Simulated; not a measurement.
# F6ZnB, PBE: a self-consistent calculation at fixed positions

Program: an electronic-structure code (development build), plane waves with its own PAW datasets. The cell is a known structure type with other elements put in, at an estimated volume. It was generated, and needn't be a real material.

## Input

Lengths are in Å, energies in eV and positions fractional. Keys for the starting density, mixing and convergence are left out.

```yaml
crystal:
  lattice:
    - [4.845726, 0.0, 0.0]
    - [-2.354935, 4.287146, 0.0]
    - [0.064073, -2.556717, 4.578355]
  atoms:
    - { symbol: F, position: [0.2508, 0.8537, 0.7367] }
    - { symbol: F, position: [0.7492, 0.1463, 0.2633] }
    - { symbol: F, position: [0.5758, 0.4399, 0.7232] }
    - { symbol: F, position: [0.4242, 0.5601, 0.2768] }
    - { symbol: F, position: [0.8644, 0.1243, 0.7376] }
    - { symbol: F, position: [0.1356, 0.8757, 0.2624] }
    - { symbol: Zn, position: [0.0, 0.0, 0.0] }
    - { symbol: B, position: [0.5, 0.0, 0.5] }
kpoints:
  mp_grid: { grid: [5, 5, 4], shift: [0.0, 0.5, 0.5] }
magnetization:
  spin_polarized: false
scf:
  occupations: { method: gaussian, width: 0.0173 }
  lower_state_search: "off"
hamiltonian:
  pseudopotentials: { kind: paw }
  xc: pbe
basis:
  ecutwfc: 420
```

## Result

- Free energy: -8321.1645 eV per cell, -1040.1456 eV per atom (its zero depends on the PAW datasets)
- Energy extrapolated to zero smearing: -8321.1633 eV per cell
- Valence electrons: 57
- k-points at the start of the run: 50
- Spin: not polarised

Electrons near each atom are the smooth valence density's integral over a sphere (radii in Å: F 0.96, Zn 1.40, B 1.15). The spheres may overlap, only waves up to 11 Å⁻¹ are summed, and the values aren't ionic charges.

| Atom | Electrons |
|---|---|
| F 1 | 6.63 |
| F 2 | 6.63 |
| F 3 | 6.59 |
| F 4 | 6.59 |
| F 5 | 6.63 |
| F 6 | 6.63 |
| Zn 7 | 11.50 |
| B 8 | 2.32 |

Long-wave Fourier components of the smooth valence density, as its integral over the cell times exp(-iG·r), in electrons:

| h k l | d, Å | Re | Im |
|---|---|---|---|
| 0 0 1 | 4.578 | 3.93 | 0.00 |
| 1 0 0 | 4.114 | 5.08 | 0.00 |
| 1 -1 0 | 4.021 | 5.41 | 0.00 |
| 0 1 -1 | 4.010 | 5.17 | 0.00 |
| 0 1 0 | 3.743 | 15.0 | 0.00 |
| 1 -1 1 | 3.557 | 13.7 | 0.00 |
| 1 0 -1 | 3.527 | 13.6 | 0.00 |
| 1 0 1 | 2.740 | 7.53 | 0.00 |
| 1 -1 -1 | 2.672 | 4.50 | 0.00 |
| 0 1 -2 | 2.596 | 5.09 | 0.00 |
| 1 1 -1 | 2.473 | -0.91 | 0.00 |
| 1 -2 1 | 2.442 | -7.83 | 0.00 |
| 2 -1 0 | 2.422 | -7.37 | 0.00 |
| 0 1 1 | 2.384 | 9.82 | 0.00 |

This state isn't known to be the ground state.
